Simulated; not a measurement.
# Rh5Zr2, PBE: a self-consistent calculation at fixed positions

Program: an electronic-structure code (development build), plane waves with its own PAW datasets. The cell is a crystal's, with a point defect. It was generated, and needn't be a real material.

## Input

Lengths are in Å, energies in eV and positions fractional. Keys for the starting density, mixing and convergence are left out.

```yaml
crystal:
  lattice:
    - [7.933469, -0.167974, 0.169247]
    - [-0.083987, 3.864238, 0.094254]
    - [0.084624, 0.094254, 3.912165]
  atoms:
    - { symbol: Rh, position: [0.494465, 0.493486, 0.550173] }
    - { symbol: Rh, position: [0.273975, 0.984273, 0.49555] }
    - { symbol: Rh, position: [0.755781, 0.998404, 0.491792] }
    - { symbol: Rh, position: [0.25982, 0.467258, 9.2e-05] }
    - { symbol: Rh, position: [0.756572, 0.504757, 0.004753] }
    - { symbol: Zr, position: [0.999944, 0.009832, 0.002914] }
    - { symbol: Zr, position: [0.502866, 0.994957, 0.98972] }
kpoints:
  mp_grid: { grid: [3, 5, 5], shift: [0.5, 0.0, 0.5] }
magnetization:
  spin_polarized: false
scf:
  occupations: { method: fermi_dirac, width: 0.0239 }
  lower_state_search: "off"
hamiltonian:
  pseudopotentials: { kind: paw }
  xc: pbe
basis:
  ecutwfc: 420
```

## Result

- Free energy: -40384.6214 eV per cell, -5769.2316 eV per atom (its zero depends on the PAW datasets)
- Energy extrapolated to zero smearing: -40384.6131 eV per cell
- Valence electrons: 109
- k-points at the start of the run: 38
- Spin: not polarised

Electrons near each atom are the smooth valence density's integral over a sphere (radii in Å: Rh 1.40, Zr 1.40). The spheres may overlap, only waves up to 11 Å⁻¹ are summed, and the values aren't ionic charges.

| Atom | Electrons |
|---|---|
| Rh 1 | 16.57 |
| Rh 2 | 16.44 |
| Rh 3 | 16.36 |
| Rh 4 | 16.45 |
| Rh 5 | 16.36 |
| Zr 6 | 10.03 |
| Zr 7 | 10.43 |

Long-wave Fourier components of the smooth valence density, as its integral over the cell times exp(-iG·r), in electrons:

| h k l | d, Å | Re | Im |
|---|---|---|---|
| 1 0 0 | 7.922 | -17.9 | -0.16 |
| 2 0 0 | 3.961 | -22.6 | 8.09 |
| 0 0 1 | 3.906 | 3.05 | 2.95 |
| 0 1 0 | 3.858 | 2.54 | -1.60 |
| 1 0 1 | 3.567 | 13.3 | -3.95 |
| 1 -1 0 | 3.531 | 12.6 | 0.63 |
| 1 0 -1 | 3.443 | 11.5 | 4.67 |
| 1 1 0 | 3.409 | 8.74 | 0.31 |
| 2 0 1 | 2.845 | 0.85 | 2.05 |
| 2 -1 0 | 2.827 | 1.00 | 0.69 |
| 0 1 1 | 2.816 | -19.5 | -6.06 |
| 2 0 -1 | 2.721 | 0.72 | -6.79 |
| 2 1 0 | 2.704 | 0.67 | 0.92 |
| 0 1 -1 | 2.679 | -19.0 | 0.72 |

This state isn't known to be the ground state.
